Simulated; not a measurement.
# Pd3Ta, a composed functional: a self-consistent calculation at fixed positions

Program: an electronic-structure code (development build), plane waves with its own PAW datasets. The cell is strained, with displaced atoms. It was generated, and needn't be a real material.

## Input

Lengths are in Å, energies in eV and positions fractional. Keys for the starting density, mixing and convergence are left out.

```yaml
crystal:
  lattice:
    - [0.007532, 3.868926, 0.001014]
    - [3.878584, 0.007532, -0.004353]
    - [1.947533, 1.937187, -3.976056]
  atoms:
    - { symbol: Pd, position: [0.766057, 0.249153, 0.514035], spin: 1.0 }
    - { symbol: Pd, position: [0.230152, 0.783576, 0.511282], spin: 1.0 }
    - { symbol: Ta, position: [0.974205, 0.014107, 0.01131] }
    - { symbol: Pd, position: [0.515404, 0.495518, 0.96548], spin: 1.0 }
kpoints:
  mp_grid: { grid: [3, 3, 3], shift: [0, 0, 0] }
magnetization:
  spin_polarized: true
scf:
  occupations: { method: gaussian, width: 0.2255 }
hamiltonian:
  pseudopotentials: { kind: paw }
  xc:
    exchange: pbe
    correlation: pbe
    exx: [{ coeff: 0.169, omega: 0.66 }, { coeff: 0.056 }]
basis:
  ecutwfc: 420
```

## Result

The hybrid ran on the mesh above. Its free energy and density were then corrected to a 5×5×5 mesh, by adding the change that a PBE run showed between the two meshes.

- Free energy: -30856.8194 eV per cell, -7714.2049 eV per atom (its zero depends on the PAW datasets)
- Valence electrons: 67
- k-points at the start of the run: 14
- Spin: collinear
- Total spin moment of the cell: about 0.5 μB

Electrons near each atom are the smooth valence density's integral over a sphere (radii in Å: Pd 1.40, Ta 1.40). The spheres may overlap, only waves up to 11 Å⁻¹ are summed, and the values aren't ionic charges. The spin moments are the program's own, from other spheres that don't overlap.

| Atom | Electrons | Spin moment, μB |
|---|---|---|
| Pd 1 | 17.64 | 0.02 |
| Pd 2 | 17.63 | 0.02 |
| Ta 3 | 11.13 | 0.16 |
| Pd 4 | 17.67 | 0.08 |

Long-wave Fourier components of the smooth valence density, as the integral over the cell of the density times exp(-iG·r), in electrons:

| h k l | d, Å | Re | Im |
|---|---|---|---|
| 0 0 1 | 3.974 | -5.72 | 4.60 |
| 0 1 1 | 3.489 | -7.62 | -3.90 |
| 0 1 0 | 3.483 | -2.62 | -1.36 |
| 1 0 0 | 3.479 | -2.51 | 2.51 |
| 1 0 1 | 3.478 | -8.45 | -0.62 |
| 1 1 1 | 2.744 | -4.82 | 5.28 |
| 1 -1 0 | 2.734 | -4.61 | -2.32 |
| 1 1 2 | 2.260 | 29.3 | -1.50 |
| 1 1 0 | 2.257 | 30.3 | -1.85 |
| 1 -1 -1 | 2.255 | 28.9 | 1.71 |
| 1 -1 1 | 2.250 | 29.7 | 2.14 |
| 0 1 2 | 2.190 | -2.12 | -5.08 |
| 1 0 -1 | 2.187 | -5.78 | 3.36 |
| 1 0 2 | 2.186 | -1.75 | -2.98 |

This state isn't known to be the ground state. The atoms' spin moments are those before the correction to the finer mesh.
